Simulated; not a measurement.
# Pt3BNd, PBEsol +U with spin-orbit coupling: a self-consistent calculation at fixed positions

Program: an electronic-structure code (development build), plane waves with its own PAW datasets. The cell is strained, with displaced atoms. It was generated, and needn't be a real material.

## Input

Lengths are in Å, energies in eV and positions fractional. Keys for the starting density, mixing and convergence are left out.

```yaml
crystal:
  lattice:
    - [3.993079, 0.025971, -0.012286]
    - [0.025971, 3.989073, -0.006195]
    - [-0.015546, -0.007839, 5.071227]
  atoms:
    - { symbol: Pt, position: [0.479039, 0.496761, 0.106577] }
    - { symbol: B, position: [0.492385, 0.510976, 0.661983] }
    - { symbol: Pt, position: [0.015394, 0.504326, 0.510832] }
    - { symbol: Pt, position: [0.515317, 0.986021, 0.503805] }
    - { symbol: Nd, position: [0.998324, 0.007744, 0.022422] }
kpoints:
  mp_grid: { grid: [5, 5, 4], shift: [0.5, 0.5, 0.0] }
magnetization:
  noncollinear: true
  spin_orbit: true
scf:
  occupations: { method: gaussian, width: 0.0676 }
hamiltonian:
  pseudopotentials: { kind: paw_fr }
  xc: pbesol
  hubbard:
    projectors: all-electron-ortho-atomic
    sites: [{ species: Pt, l: d, u_eff: 4.74 }]
basis:
  ecutwfc: 420
```

## Result

- Free energy: -44644.3595 eV per cell, -8928.8719 eV per atom (its zero depends on the PAW datasets)
- Energy extrapolated to zero smearing: -44644.3298 eV per cell
- Valence electrons: 71
- k-points at the start of the run: 51
- Spin: spinor wavefunctions, with every site's spin moment under 0.01 μB

Electrons near each atom are the smooth valence density's integral over a sphere (radii in Å: Pt 1.40, B 1.15, Nd 1.40). The spheres may overlap, only waves up to 11 Å⁻¹ are summed, and the values aren't ionic charges.

| Atom | Electrons |
|---|---|
| Pt 1 | 17.28 |
| B 2 | 3.09 |
| Pt 3 | 17.29 |
| Pt 4 | 17.28 |
| Nd 5 | 11.56 |

Eigenvalues of the Hubbard occupation matrices (spin and orbital together):

- Pt 1 5d: 0.87 0.87 0.89 0.89 0.90 0.90 0.93 0.93 0.94 0.94
- Pt 3 5d: 0.85 0.85 0.87 0.87 0.91 0.91 0.93 0.93 0.96 0.96
- Pt 4 5d: 0.85 0.85 0.87 0.87 0.91 0.91 0.93 0.93 0.96 0.96

Long-wave Fourier components of the smooth valence density, as its integral over the cell times exp(-iG·r), in electrons:

| h k l | d, Å | Re | Im |
|---|---|---|---|
| 0 0 1 | 5.071 | -9.07 | -7.45 |
| 1 0 0 | 3.993 | -6.41 | -1.79 |
| 0 1 0 | 3.989 | -6.58 | 0.97 |
| 1 0 -1 | 3.147 | -0.55 | -6.35 |
| 0 1 -1 | 3.140 | -1.13 | -6.23 |
| 0 1 1 | 3.131 | -1.78 | 2.45 |
| 1 0 1 | 3.128 | -2.18 | 4.22 |
| 1 1 0 | 2.840 | -3.12 | 2.68 |
| 1 -1 0 | 2.804 | -2.96 | 4.24 |
| 0 0 2 | 2.536 | 24.7 | -12.8 |
| 1 1 -1 | 2.485 | 28.2 | 5.89 |
| 1 1 1 | 2.471 | 29.5 | -6.41 |
| 1 -1 -1 | 2.456 | 27.9 | 4.88 |
| 1 -1 1 | 2.451 | 28.8 | -7.35 |

A later search on this cell and these settings reached a lower state, so the state above isn't the ground state. An open f shell has many self-consistent states, and a run often ends in a higher one.
